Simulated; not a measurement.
# Tm2, r2SCAN: a self-consistent calculation at fixed positions

Program: an electronic-structure code (development build), plane waves with its own PAW datasets. The cell is a known structure type with other elements put in, then strained and with its atoms displaced. It was generated, and needn't be a real material.

## Input

Lengths are in Å, energies in eV and positions fractional. Keys for the starting density, mixing and convergence are left out.

```yaml
crystal:
  lattice:
    - [3.397273, -0.000439, 0.003014]
    - [-1.699017, 2.954886, 0.000392]
    - [0.004695, 0.003415, 5.295889]
  atoms:
    - { symbol: Tm, position: [0.312059, 0.637659, 0.262675] }
    - { symbol: Tm, position: [0.681349, 0.352819, 0.754581] }
kpoints:
  mp_grid: { grid: [6, 6, 4], shift: [0.0, 0.0, 0.0] }
magnetization:
  spin_polarized: false
scf:
  occupations: { method: cold, width: 0.0952 }
hamiltonian:
  pseudopotentials: { kind: paw }
  xc: r2scan
basis:
  ecutwfc: 500
```

## Result

- Free energy: -25843.2394 eV per cell, -12921.6197 eV per atom (its zero depends on the PAW datasets)
- Energy extrapolated to zero smearing: -25843.2423 eV per cell
- Valence electrons: 46
- k-points at the start of the run: 76
- Spin: not polarised

Electrons near each atom are the smooth valence density's integral over a sphere (radii in Å: Tm 1.40). The spheres may overlap, only waves up to 11 Å⁻¹ are summed, and the values aren't ionic charges.

| Atom | Electrons |
|---|---|
| Tm 1 | 20.96 |
| Tm 2 | 20.96 |

Long-wave Fourier components of the smooth valence density, as its integral over the cell times exp(-iG·r), in electrons:

| h k l | d, Å | Re | Im |
|---|---|---|---|
| 0 0 1 | 5.296 | -1.02 | 0.06 |
| 0 1 0 | 2.955 | -19.5 | -0.58 |
| 1 -1 0 | 2.946 | -14.5 | 0.13 |
| 1 0 0 | 2.945 | -12.4 | -0.26 |
| 0 0 2 | 2.648 | -28.9 | 3.15 |
| 0 1 1 | 2.582 | 22.8 | -0.56 |
| 0 1 -1 | 2.579 | -21.8 | -1.84 |
| 1 0 1 | 2.576 | -26.0 | 0.87 |
| 1 -1 1 | 2.575 | 25.6 | -1.63 |
| 1 -1 -1 | 2.573 | -25.0 | -1.12 |
| 1 0 -1 | 2.571 | 26.4 | 1.99 |
| 0 1 2 | 1.973 | 13.5 | -1.06 |
| 1 0 2 | 1.971 | 10.2 | -0.90 |
| 0 1 -2 | 1.971 | 15.2 | 2.12 |

This state isn't known to be the ground state.
